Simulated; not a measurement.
# H8N2F2, PBE: a self-consistent calculation at fixed positions

Program: an electronic-structure code (development build), plane waves with its own PAW datasets. The cell is a crystal's, with a point defect. It was generated, and needn't be a real material.

## Input

Lengths are in Å, energies in eV and positions fractional. Keys for the starting density, mixing and convergence are left out.

```yaml
crystal:
  lattice:
    - [4.35709, -0.00171, -0.000357]
    - [-2.180026, 3.76246, -0.000956]
    - [-0.000576, -0.002114, 6.998242]
  atoms:
    - { symbol: H, position: [0.341274, 0.670311, 0.371019] }
    - { symbol: "N", position: [0.674043, 0.328887, 0.878142] }
    - { symbol: H, position: [0.319789, 0.668365, 0.231404] }
    - { symbol: H, position: [0.664592, 0.320222, 0.735481] }
    - { symbol: H, position: [0.466632, 0.546321, 0.423825] }
    - { symbol: H, position: [0.922454, 0.456677, 0.925522] }
    - { symbol: H, position: [0.45425, 0.912844, 0.424025] }
    - { symbol: H, position: [0.551716, 0.482625, 0.931171] }
    - { symbol: "N", position: [0.090424, 0.547598, 0.42405] }
    - { symbol: H, position: [0.544822, 0.096232, 0.919002] }
    - { symbol: F, position: [0.314093, 0.661211, 0.998387] }
    - { symbol: F, position: [0.663269, 0.326223, 0.497494] }
kpoints:
  mp_grid: { grid: [5, 5, 3], shift: [0.0, 0.0, 0.0] }
magnetization:
  spin_polarized: false
scf:
  occupations: { method: fermi_dirac }
  lower_state_search: "off"
hamiltonian:
  pseudopotentials: { kind: paw }
  xc: pbe
total_charge: 1
basis:
  ecutwfc: 420
```

## Result

- Free energy: -2502.2431 eV per cell, -208.5203 eV per atom (its zero depends on the PAW datasets)
- Energy extrapolated to zero smearing: -2502.1521 eV per cell
- Valence electrons: 31
- k-points at the start of the run: 38
- Spin: not polarised

Electrons near each atom are the smooth valence density's integral over a sphere (radii in Å: H 0.66, N 1.02, F 0.96). The spheres may overlap, only waves up to 11 Å⁻¹ are summed, and the values aren't ionic charges.

| Atom | Electrons |
|---|---|
| H 1 | 1.16 |
| N 2 | 5.76 |
| H 3 | 0.51 |
| H 4 | 0.99 |
| H 5 | 0.51 |
| H 6 | 1.01 |
| H 7 | 0.53 |
| H 8 | 0.79 |
| N 9 | 4.65 |
| H 10 | 1.15 |
| F 11 | 6.57 |
| F 12 | 6.56 |

Long-wave Fourier components of the smooth valence density, as its integral over the cell times exp(-iG·r), in electrons:

| h k l | d, Å | Re | Im |
|---|---|---|---|
| 0 0 1 | 6.998 | -0.37 | 0.90 |
| 1 -1 0 | 3.772 | -14.1 | -2.00 |
| 1 0 0 | 3.769 | -6.83 | 0.72 |
| 0 1 0 | 3.762 | -13.0 | -2.12 |
| 0 0 2 | 3.499 | 14.3 | 9.91 |
| 1 -1 1 | 3.320 | 5.06 | 5.24 |
| 1 -1 -1 | 3.320 | -3.45 | 5.17 |
| 1 0 -1 | 3.319 | 2.43 | -2.63 |
| 1 0 1 | 3.318 | -7.35 | -6.92 |
| 0 1 -1 | 3.314 | -3.66 | 4.97 |
| 0 1 1 | 3.312 | 5.39 | 5.60 |
| 1 -1 2 | 2.565 | -5.06 | -4.48 |
| 1 -1 -2 | 2.565 | -8.24 | 4.87 |
| 1 0 -2 | 2.565 | -2.29 | -0.12 |

This state isn't known to be the ground state.
